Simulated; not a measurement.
# Rb2F8Au2, a composed functional: a self-consistent calculation at fixed positions

Program: an electronic-structure code (development build), plane waves with its own PAW datasets. The cell is a known structure type with other elements put in, at an estimated volume, with no exact symmetry. It was generated, and needn't be a real material.

## Input

Lengths are in Å, energies in eV and positions fractional. Keys for the starting density, mixing and convergence are left out.

```yaml
crystal:
  lattice:
    - [-0.17744171, 5.95823445, 0.00469641]
    - [6.10819006, -0.17744171, 0.11962445]
    - [2.85068549, 2.88589447, -5.75014815]
  atoms:
    - { symbol: Rb, position: [0.250938, 0.263124, 0.486673] }
    - { symbol: Rb, position: [0.742151, 0.742078, 0.519146] }
    - { symbol: F, position: [0.768905, 0.286566, 0.749813] }
    - { symbol: F, position: [0.275554, 0.484816, 0.761486] }
    - { symbol: F, position: [0.383082, 0.901543, 0.811552] }
    - { symbol: F, position: [0.972883, 0.777145, 0.797317] }
    - { symbol: F, position: [0.705986, 0.550755, 0.24197] }
    - { symbol: F, position: [0.203802, 0.746079, 0.236367] }
    - { symbol: F, position: [0.068977, 0.22669, 0.204049] }
    - { symbol: F, position: [0.543335, 0.020337, 0.238202] }
    - { symbol: Au, position: [0.478982, 0.99955, 0.040134] }
    - { symbol: Au, position: [0.023719, 0.506678, 0.972417] }
kpoints:
  mp_grid: { grid: [4, 4, 3], shift: [0.5, 0.5, 0.0] }
magnetization:
  spin_polarized: false
scf:
  occupations: { method: fermi_dirac }
  lower_state_search: "off"
hamiltonian:
  pseudopotentials: { kind: paw }
  xc: { exchange: { slater: 0.31, rpw86: 0.69 }, correlation: lyp }
basis:
  ecutwfc: 420
```

## Result

- Free energy: -39092.3662 eV per cell, -3257.6972 eV per atom (its zero depends on the PAW datasets)
- Energy extrapolated to zero smearing: -39092.3662 eV per cell
- Valence electrons: 112
- k-points at the start of the run: 24
- Spin: not polarised

Electrons near each atom are the smooth valence density's integral over a sphere (radii in Å: Rb 1.40, F 0.96, Au 1.40). The spheres may overlap, only waves up to 11 Å⁻¹ are summed, and the values aren't ionic charges.

| Atom | Electrons |
|---|---|
| Rb 1 | 7.46 |
| Rb 2 | 7.47 |
| F 3 | 6.63 |
| F 4 | 6.90 |
| F 5 | 6.63 |
| F 6 | 6.79 |
| F 7 | 6.62 |
| F 8 | 6.75 |
| F 9 | 6.67 |
| F 10 | 7.01 |
| Au 11 | 18.94 |
| Au 12 | 18.82 |

Long-wave Fourier components of the smooth valence density, as its integral over the cell times exp(-iG·r), in electrons:

| h k l | d, Å | Re | Im |
|---|---|---|---|
| 0 0 1 | 5.809 | 25.9 | -1.43 |
| 0 1 0 | 5.488 | -1.39 | 5.23 |
| 0 1 1 | 5.313 | 0.32 | -6.68 |
| 1 0 0 | 5.303 | 0.65 | -8.47 |
| 1 0 1 | 5.289 | 2.50 | 1.37 |
| 1 -1 0 | 4.389 | -31.0 | -1.88 |
| 1 1 1 | 4.138 | -29.5 | 6.74 |
| 1 -1 1 | 3.547 | -37.0 | -2.83 |
| 1 -1 -1 | 3.459 | -35.3 | 0.84 |
| 1 1 0 | 3.418 | -31.8 | -2.90 |
| 0 1 -1 | 3.329 | 4.51 | 10.1 |
| 1 1 2 | 3.325 | -39.7 | 4.84 |
| 1 0 -1 | 3.251 | 0.74 | -12.3 |
| 1 0 2 | 3.241 | 3.28 | 6.91 |

This state isn't known to be the ground state.
